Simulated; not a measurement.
# Cs2RhNiBr6, a composed functional +U: a self-consistent calculation at fixed positions

Program: an electronic-structure code (development build), plane waves with its own PAW datasets. The cell is a crystal's, with a point defect. It was generated, and needn't be a real material.

## Input

Lengths are in Å, energies in eV and positions fractional. Keys for the starting density, mixing and convergence are left out.

```yaml
crystal:
  lattice:
    - [7.206801, -0.014135, 0.073748]
    - [-3.615641, 6.5492, 0.150465]
    - [0.061552, 0.180547, 6.06613]
  atoms:
    - { symbol: Cs, position: [0.330751, 0.670393, 0.73415] }
    - { symbol: Cs, position: [0.679155, 0.347643, 0.24819] }
    - { symbol: Rh, position: [0.999055, 0.99778, 0.998209] }
    - { symbol: Ni, position: [0.998266, 0.014736, 0.485049] }
    - { symbol: Br, position: [0.163106, 0.333614, 0.238264] }
    - { symbol: Br, position: [0.821311, 0.145593, 0.74581] }
    - { symbol: Br, position: [0.668649, 0.831412, 0.253568] }
    - { symbol: Br, position: [0.853594, 0.68869, 0.7434] }
    - { symbol: Br, position: [0.16674, 0.849564, 0.2571] }
    - { symbol: Br, position: [0.310595, 0.172478, 0.754302] }
kpoints:
  mp_grid: { grid: [3, 3, 3], shift: [0.5, 0.0, 0.5] }
magnetization:
  spin_polarized: true
scf:
  occupations: { method: fermi_dirac }
hamiltonian:
  pseudopotentials: { kind: paw }
  xc: { exchange: r2scan, correlation: pbesol }
  hubbard:
    projectors: all-electron-ortho-atomic
    sites: [{ species: Rh, l: d, u_eff: 2.69 }]
basis:
  ecutwfc: 500
```

## Result

- Free energy: -40470.4516 eV per cell, -4047.0452 eV per atom (its zero depends on the PAW datasets)
- Energy extrapolated to zero smearing: -40470.4485 eV per cell
- Valence electrons: 95
- k-points at the start of the run: 14
- Spin: collinear
- Total spin moment of the cell: about 1.0 μB

Electrons near each atom are the smooth valence density's integral over a sphere (radii in Å: Cs 1.40, Rh 1.40, Ni 1.38, Br 1.40). The spheres may overlap, only waves up to 11 Å⁻¹ are summed, and the values aren't ionic charges. The spin moments are the program's own, from other spheres that don't overlap.

| Atom | Electrons | Spin moment, μB |
|---|---|---|
| Cs 1 | 6.69 | 0.00 |
| Cs 2 | 6.69 | 0.00 |
| Rh 3 | 16.17 | -0.75 |
| Ni 4 | 17.19 | 1.56 |
| Br 5 | 6.20 | 0.00 |
| Br 6 | 6.21 | 0.04 |
| Br 7 | 6.19 | 0.06 |
| Br 8 | 6.21 | 0.00 |
| Br 9 | 6.21 | 0.04 |
| Br 10 | 6.23 | 0.06 |

Eigenvalues of the Hubbard occupation matrices (spin up; spin down):

- Rh 3 4d: 0.26 0.37 0.99 0.99 0.99; 0.46 0.97 0.99 0.99 0.99

Long-wave Fourier components of the smooth valence density, as its integral over the cell times exp(-iG·r), in electrons:

| h k l | d, Å | Re | Im |
|---|---|---|---|
| 0 1 0 | 6.534 | 32.0 | -0.50 |
| 1 -1 0 | 6.322 | 32.2 | 1.94 |
| 1 0 0 | 6.297 | 32.4 | 0.00 |
| 0 0 1 | 6.058 | -2.25 | -1.39 |
| 0 1 1 | 4.577 | -3.55 | 0.16 |
| 1 0 1 | 4.470 | -0.20 | -1.09 |
| 1 -1 -1 | 4.396 | 0.06 | -0.86 |
| 1 -1 1 | 4.352 | -2.77 | -2.78 |
| 0 1 -1 | 4.318 | -0.39 | 0.57 |
| 1 0 -1 | 4.268 | -3.32 | 0.74 |
| 1 -2 0 | 3.735 | 27.2 | 3.22 |
| 1 1 0 | 3.720 | 27.3 | -0.75 |
| 2 -1 0 | 3.603 | 27.1 | -0.21 |
| 0 2 0 | 3.267 | 12.5 | -1.29 |

This state isn't known to be the ground state.
